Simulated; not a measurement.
# RhI2Cs2Br4, a composed functional: a self-consistent calculation at fixed positions

Program: an electronic-structure code (development build), plane waves with its own PAW datasets. The cell is a known structure type with other elements put in, then strained and with its atoms displaced. It was generated, and needn't be a real material.

## Input

Lengths are in Å, energies in eV and positions fractional. Keys for the starting density, mixing and convergence are left out.

```yaml
crystal:
  lattice:
    - [-4.079249, 4.263583, 4.446854]
    - [4.199412, -4.282368, 4.576692]
    - [4.088576, 4.291695, -4.464407]
  atoms:
    - { symbol: Rh, position: [0.994641, 0.004354, 0.984448] }
    - { symbol: I, position: [0.328793, 0.337912, 0.993962] }
    - { symbol: I, position: [0.671958, 0.659185, 0.005397] }
    - { symbol: Cs, position: [0.743413, 0.235233, 0.498464] }
    - { symbol: Cs, position: [0.255139, 0.758501, 0.506665] }
    - { symbol: Br, position: [0.205256, 0.195771, 0.414613] }
    - { symbol: Br, position: [0.204803, 0.807001, 0.987753] }
    - { symbol: Br, position: [0.803845, 0.807167, 0.587119] }
    - { symbol: Br, position: [0.800323, 0.20861, 0.007106] }
kpoints:
  mp_grid: { grid: [3, 3, 3], shift: [0.0, 0.5, 0.5] }
magnetization:
  spin_polarized: false
scf:
  occupations: { method: fermi_dirac }
  lower_state_search: "off"
hamiltonian:
  pseudopotentials: { kind: paw }
  xc: { exchange: slater, correlation: lyp }
total_charge: -1
basis:
  ecutwfc: 420
```

## Result

- Free energy: -42300.2807 eV per cell, -4700.0312 eV per atom (its zero depends on the PAW datasets)
- Energy extrapolated to zero smearing: -42300.2759 eV per cell
- Valence electrons: 98
- k-points at the start of the run: 14
- Spin: not polarised

Electrons near each atom are the smooth valence density's integral over a sphere (radii in Å: Rh 1.40, I 1.40, Cs 1.40, Br 1.40). The spheres may overlap, only waves up to 11 Å⁻¹ are summed, and the values aren't ionic charges.

| Atom | Electrons |
|---|---|
| Rh 1 | 16.34 |
| I 2 | 15.04 |
| I 3 | 15.05 |
| Cs 4 | 6.66 |
| Cs 5 | 6.66 |
| Br 6 | 6.06 |
| Br 7 | 6.12 |
| Br 8 | 6.15 |
| Br 9 | 6.15 |

Long-wave Fourier components of the smooth valence density, as its integral over the cell times exp(-iG·r), in electrons:

| h k l | d, Å | Re | Im |
|---|---|---|---|
| 0 1 -1 | 6.221 | 4.01 | -2.26 |
| 1 0 0 | 6.195 | 7.46 | 0.36 |
| 0 1 0 | 6.186 | 7.68 | -0.75 |
| 1 0 -1 | 6.022 | 5.55 | -1.01 |
| 0 0 1 | 5.959 | 32.7 | 1.96 |
| 1 -1 0 | 5.945 | 33.2 | 0.25 |
| 1 1 -1 | 4.511 | 9.61 | -2.82 |
| 1 -1 1 | 4.278 | 33.3 | 1.38 |
| 1 -1 -1 | 4.143 | 32.8 | -0.82 |
| 0 2 -1 | 3.632 | 12.4 | -0.99 |
| 1 1 0 | 3.625 | 10.3 | -0.06 |
| 1 1 -2 | 3.568 | 10.3 | -2.41 |
| 2 0 -1 | 3.556 | 8.85 | -0.15 |
| 1 -2 1 | 3.520 | -6.66 | 1.82 |

This state isn't known to be the ground state.
